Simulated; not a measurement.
# F24Pd4Zn4, a composed functional: a self-consistent calculation at fixed positions

Program: an electronic-structure code (development build), plane waves with its own PAW datasets. The cell is a slab in vacuum. It was generated, and needn't be a real material.

## Input

Lengths are in Å, energies in eV and positions fractional. Keys for the starting density, mixing and convergence are left out.

```yaml
crystal:
  lattice:
    - [5.471698, 0.0, 0.0]
    - [-2.446704, 4.428035, 0.0]
    - [0.0, 0.0, 33.02202652]
  atoms:
    - { symbol: F, position: [0.68182, 0.341295, 0.28926106] }
    - { symbol: F, position: [0.400188, 0.668397, 0.4164963] }
    - { symbol: F, position: [0.112186, 0.051304, 0.54069386] }
    - { symbol: F, position: [0.836309, 0.415356, 0.66979225] }
    - { symbol: F, position: [0.538417, 0.215699, 0.36580944] }
    - { symbol: F, position: [0.212926, 0.580816, 0.49705563] }
    - { symbol: F, position: [0.922446, 0.950511, 0.62060703] }
    - { symbol: F, position: [0.644653, 0.302543, 0.74259605] }
    - { symbol: F, position: [0.578367, 0.835972, 0.32319938] }
    - { symbol: F, position: [0.340733, 0.204149, 0.44863588] }
    - { symbol: F, position: [0.031128, 0.500231, 0.5749937] }
    - { symbol: F, position: [0.767507, 0.910265, 0.69813602] }
    - { symbol: F, position: [0.241156, 0.815114, 0.25740395] }
    - { symbol: F, position: [0.930871, 0.141386, 0.3867065] }
    - { symbol: F, position: [0.628233, 0.508182, 0.51272623] }
    - { symbol: F, position: [0.317329, 0.78072, 0.63227985] }
    - { symbol: F, position: [0.094946, 0.215684, 0.30413473] }
    - { symbol: F, position: [0.822433, 0.598072, 0.43224007] }
    - { symbol: F, position: [0.513937, 0.933854, 0.55812442] }
    - { symbol: F, position: [0.249922, 0.283284, 0.68239517] }
    - { symbol: F, position: [0.991275, 0.643416, 0.34335074] }
    - { symbol: F, position: [0.731465, 0.028184, 0.47427568] }
    - { symbol: F, position: [0.423281, 0.323252, 0.59837006] }
    - { symbol: F, position: [0.133519, 0.695728, 0.73609701] }
    - { symbol: Pd, position: [0.824498, 0.28513, 0.33827796] }
    - { symbol: Pd, position: [0.548444, 0.62341, 0.46126295] }
    - { symbol: Pd, position: [0.189449, 0.953121, 0.58646527] }
    - { symbol: Pd, position: [0.920278, 0.274671, 0.70858674] }
    - { symbol: Zn, position: [0.426384, 0.549741, 0.26925532] }
    - { symbol: Zn, position: [0.146621, 0.937752, 0.39101749] }
    - { symbol: Zn, position: [0.862264, 0.272742, 0.52690031] }
    - { symbol: Zn, position: [0.589961, 0.647497, 0.65776671] }
kpoints:
  mp_grid: { grid: [4, 4, 1], shift: [0.5, 0.0, 0.0] }
magnetization:
  spin_polarized: false
scf:
  occupations: { method: fermi_dirac }
  lower_state_search: "off"
hamiltonian:
  pseudopotentials: { kind: paw }
  xc: { exchange: pbe, correlation: lyp }
efield:
  axis: 3
  dipole_correction: true
basis:
  ecutwfc: 420
```

## Result

- Free energy: -60555.2699 eV per cell, -1892.3522 eV per atom (its zero depends on the PAW datasets)
- Energy extrapolated to zero smearing: -60555.2487 eV per cell
- Valence electrons: 288
- k-points at the start of the run: 8
- Spin: not polarised

Electrons near each atom are the smooth valence density's integral over a sphere (radii in Å: F 0.96, Pd 1.40, Zn 1.40). The spheres may overlap, only waves up to 11 Å⁻¹ are summed, and the values aren't ionic charges.

| Atom | Electrons |
|---|---|
| F 1 | 6.68 |
| F 2 | 6.78 |
| F 3 | 6.83 |
| F 4 | 6.90 |
| F 5 | 6.87 |
| F 6 | 6.64 |
| F 7 | 6.73 |
| F 8 | 6.58 |
| F 9 | 6.65 |
| F 10 | 6.68 |
| F 11 | 6.69 |
| F 12 | 6.98 |
| F 13 | 6.57 |
| F 14 | 6.70 |
| F 15 | 6.69 |
| F 16 | 6.68 |
| F 17 | 6.65 |
| F 18 | 6.71 |
| F 19 | 6.63 |
| F 20 | 6.67 |
| F 21 | 7.02 |
| F 22 | 6.74 |
| F 23 | 6.78 |
| F 24 | 6.56 |
| Pd 25 | 19.40 |
| Pd 26 | 18.53 |
| Pd 27 | 18.71 |
| Pd 28 | 19.05 |
| Zn 29 | 10.78 |
| Zn 30 | 11.11 |
| Zn 31 | 11.33 |
| Zn 32 | 11.45 |

Long-wave Fourier components of the smooth valence density, as its integral over the cell times exp(-iG·r), in electrons:

| h k l | d, Å | Re | Im |
|---|---|---|---|
| 0 0 1 | 33.022 | -181 | 2.62 |
| 0 0 2 | 16.511 | -3.36 | -1.05 |
| 0 0 3 | 11.007 | 61.3 | -1.32 |
| 0 0 4 | 8.255 | 2.16 | -1.42 |
| 0 0 5 | 6.604 | -37.6 | 7.11 |
| 0 0 6 | 5.504 | -0.01 | -6.06 |
| 1 0 0 | 4.789 | 6.12 | 10.8 |
| 1 0 1 | 4.740 | -2.31 | 12.2 |
| 1 0 -1 | 4.740 | 0.84 | -20.2 |
| 0 0 7 | 4.717 | 28.8 | -5.92 |
| 1 0 2 | 4.600 | -28.1 | -17.8 |
| 1 0 -2 | 4.600 | 4.78 | -2.40 |
| 1 -1 0 | 4.518 | -10.8 | 8.80 |
| 1 -1 1 | 4.476 | -4.14 | -0.93 |

This state isn't known to be the ground state.
